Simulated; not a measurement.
# Se4Y4F4, PBE: a self-consistent calculation at fixed positions

Program: an electronic-structure code (development build), plane waves with its own PAW datasets. The cell is strained, with displaced atoms. It was generated, and needn't be a real material.

## Input

Lengths are in Å, energies in eV and positions fractional. Keys for the starting density, mixing and convergence are left out.

```yaml
crystal:
  lattice:
    - [9.626007, -0.185405, -0.077452]
    - [-0.118104, 6.359738, -0.004977]
    - [-0.031881, -0.003216, 4.006074]
  atoms:
    - { symbol: Se, position: [0.419729, 0.227095, 0.246721] }
    - { symbol: Se, position: [0.577637, 0.768911, 0.74404] }
    - { symbol: Se, position: [0.925278, 0.261702, 0.255818] }
    - { symbol: Se, position: [0.070959, 0.736687, 0.74613] }
    - { symbol: "Y", position: [0.166355, 0.019494, 0.261629] }
    - { symbol: "Y", position: [0.84799, 0.955741, 0.756476] }
    - { symbol: "Y", position: [0.677088, 0.466861, 0.258926] }
    - { symbol: "Y", position: [0.34113, 0.537946, 0.745678] }
    - { symbol: F, position: [0.460489, 0.097444, 0.751546] }
    - { symbol: F, position: [0.528578, 0.905274, 0.254419] }
    - { symbol: F, position: [0.969794, 0.412244, 0.748365] }
    - { symbol: F, position: [0.028086, 0.611868, 0.23658] }
kpoints:
  mp_grid: { grid: [2, 3, 5], shift: [0.5, 0.0, 0.5] }
magnetization:
  spin_polarized: false
scf:
  occupations: { method: gaussian, width: 0.1266 }
  lower_state_search: "off"
hamiltonian:
  pseudopotentials: { kind: paw }
  xc: pbe
basis:
  ecutwfc: 420
```

## Result

- Free energy: -40505.6214 eV per cell, -3375.4684 eV per atom (its zero depends on the PAW datasets)
- Energy extrapolated to zero smearing: -40505.6196 eV per cell
- Valence electrons: 136
- k-points at the start of the run: 15
- Spin: not polarised

Electrons near each atom are the smooth valence density's integral over a sphere (radii in Å: Se 1.40, Y 1.40, F 0.96). The spheres may overlap, only waves up to 11 Å⁻¹ are summed, and the values aren't ionic charges.

| Atom | Electrons |
|---|---|
| Se 1 | 15.13 |
| Se 2 | 15.13 |
| Se 3 | 15.15 |
| Se 4 | 15.26 |
| Y 5 | 8.89 |
| Y 6 | 8.94 |
| Y 7 | 8.80 |
| Y 8 | 8.85 |
| F 9 | 6.69 |
| F 10 | 6.69 |
| F 11 | 6.70 |
| F 12 | 6.70 |

Long-wave Fourier components of the smooth valence density, as its integral over the cell times exp(-iG·r), in electrons:

| h k l | d, Å | Re | Im |
|---|---|---|---|
| 1 0 0 | 9.620 | 1.59 | -0.19 |
| 0 1 0 | 6.356 | 1.85 | 2.36 |
| 1 -1 0 | 5.398 | -8.50 | -3.06 |
| 1 1 0 | 5.213 | -9.95 | -0.46 |
| 2 0 0 | 4.810 | 40.9 | 3.10 |
| 0 0 1 | 4.006 | -1.43 | 0.07 |
| 2 -1 0 | 3.907 | -39.8 | -1.51 |
| 2 1 0 | 3.768 | 42.7 | 1.88 |
| 1 0 -1 | 3.719 | 0.35 | -0.12 |
| 1 0 1 | 3.677 | 0.09 | -0.11 |
| 0 1 -1 | 3.392 | 38.4 | 0.93 |
| 0 1 1 | 3.386 | -38.6 | -1.27 |
| 1 -1 -1 | 3.228 | 16.8 | -2.16 |
| 3 0 0 | 3.207 | 3.27 | -1.02 |

This state isn't known to be the ground state.
